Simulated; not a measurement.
# S6Ni4Cs2, LDA with spin-orbit coupling: a self-consistent calculation at fixed positions

Program: an electronic-structure code (development build), plane waves with its own PAW datasets. The cell is a known structure type with other elements put in, then strained and with its atoms displaced. It was generated, and needn't be a real material.

## Input

Lengths are in Å, energies in eV and positions fractional. Keys for the starting density, mixing and convergence are left out.

```yaml
crystal:
  lattice:
    - [4.650385, 5.723991, 0.016074]
    - [4.626659, -5.705038, 0.083199]
    - [-0.058685, 0.031698, -5.32043]
  atoms:
    - { symbol: S, position: [0.614842, 0.808796, 0.769463] }
    - { symbol: S, position: [0.389654, 0.185694, 0.240585] }
    - { symbol: S, position: [0.818851, 0.63876, 0.270795] }
    - { symbol: S, position: [0.175686, 0.377095, 0.750067] }
    - { symbol: Ni, position: [0.836827, 0.85666, 0.981175] }
    - { symbol: Ni, position: [0.174002, 0.170885, 0.509816] }
    - { symbol: Ni, position: [0.170634, 0.16992, 0.000807] }
    - { symbol: Ni, position: [0.839599, 0.840106, 0.48834] }
    - { symbol: Cs, position: [0.69235, 0.309719, 0.748959] }
    - { symbol: Cs, position: [0.329347, 0.680441, 0.264811] }
    - { symbol: S, position: [0.123567, 0.887883, 0.755552] }
    - { symbol: S, position: [0.871871, 0.11972, 0.238226] }
kpoints:
  mp_grid: { grid: [3, 3, 4], shift: [0.0, 0.0, 0.0] }
magnetization:
  noncollinear: true
  spin_orbit: true
scf:
  occupations: { method: methfessel_paxton, width: 0.0307 }
hamiltonian:
  pseudopotentials: { kind: paw_fr }
  xc: lda
basis:
  ecutwfc: 420
```

## Result

- Free energy: -39334.4171 eV per cell, -3277.8681 eV per atom (its zero depends on the PAW datasets)
- Energy extrapolated to zero smearing: -39334.4172 eV per cell
- Valence electrons: 126
- k-points at the start of the run: 19
- Spin: spinor wavefunctions, with every site's spin moment under 0.01 μB

Electrons near each atom are the smooth valence density's integral over a sphere (radii in Å: S 1.32, Ni 1.38, Cs 1.40). The spheres may overlap, only waves up to 11 Å⁻¹ are summed, and the values aren't ionic charges.

| Atom | Electrons |
|---|---|
| S 1 | 5.53 |
| S 2 | 5.46 |
| S 3 | 5.75 |
| S 4 | 5.66 |
| Ni 5 | 18.16 |
| Ni 6 | 18.10 |
| Ni 7 | 18.15 |
| Ni 8 | 18.29 |
| Cs 9 | 6.69 |
| Cs 10 | 6.68 |
| S 11 | 5.19 |
| S 12 | 5.19 |

Long-wave Fourier components of the smooth valence density, as its integral over the cell times exp(-iG·r), in electrons:

| h k l | d, Å | Re | Im |
|---|---|---|---|
| 1 0 0 | 7.217 | 31.7 | -0.41 |
| 0 1 0 | 7.187 | 34.8 | -2.12 |
| 1 -1 0 | 5.714 | 64.1 | 2.71 |
| 0 0 1 | 5.319 | 0.09 | 1.69 |
| 1 1 0 | 4.638 | -26.0 | 2.48 |
| 0 1 -1 | 4.326 | -0.23 | -2.55 |
| 1 0 -1 | 4.301 | 1.12 | -1.25 |
| 1 0 1 | 4.263 | -1.48 | 2.08 |
| 0 1 1 | 4.227 | 5.12 | -0.73 |
| 1 -1 1 | 3.917 | 0.17 | 3.40 |
| 1 -1 -1 | 3.870 | 0.15 | 1.62 |
| 2 0 0 | 3.609 | -38.0 | 2.50 |
| 0 2 0 | 3.593 | -35.6 | 2.36 |
| 1 1 -1 | 3.534 | 0.01 | 0.76 |

This state isn't known to be the ground state.
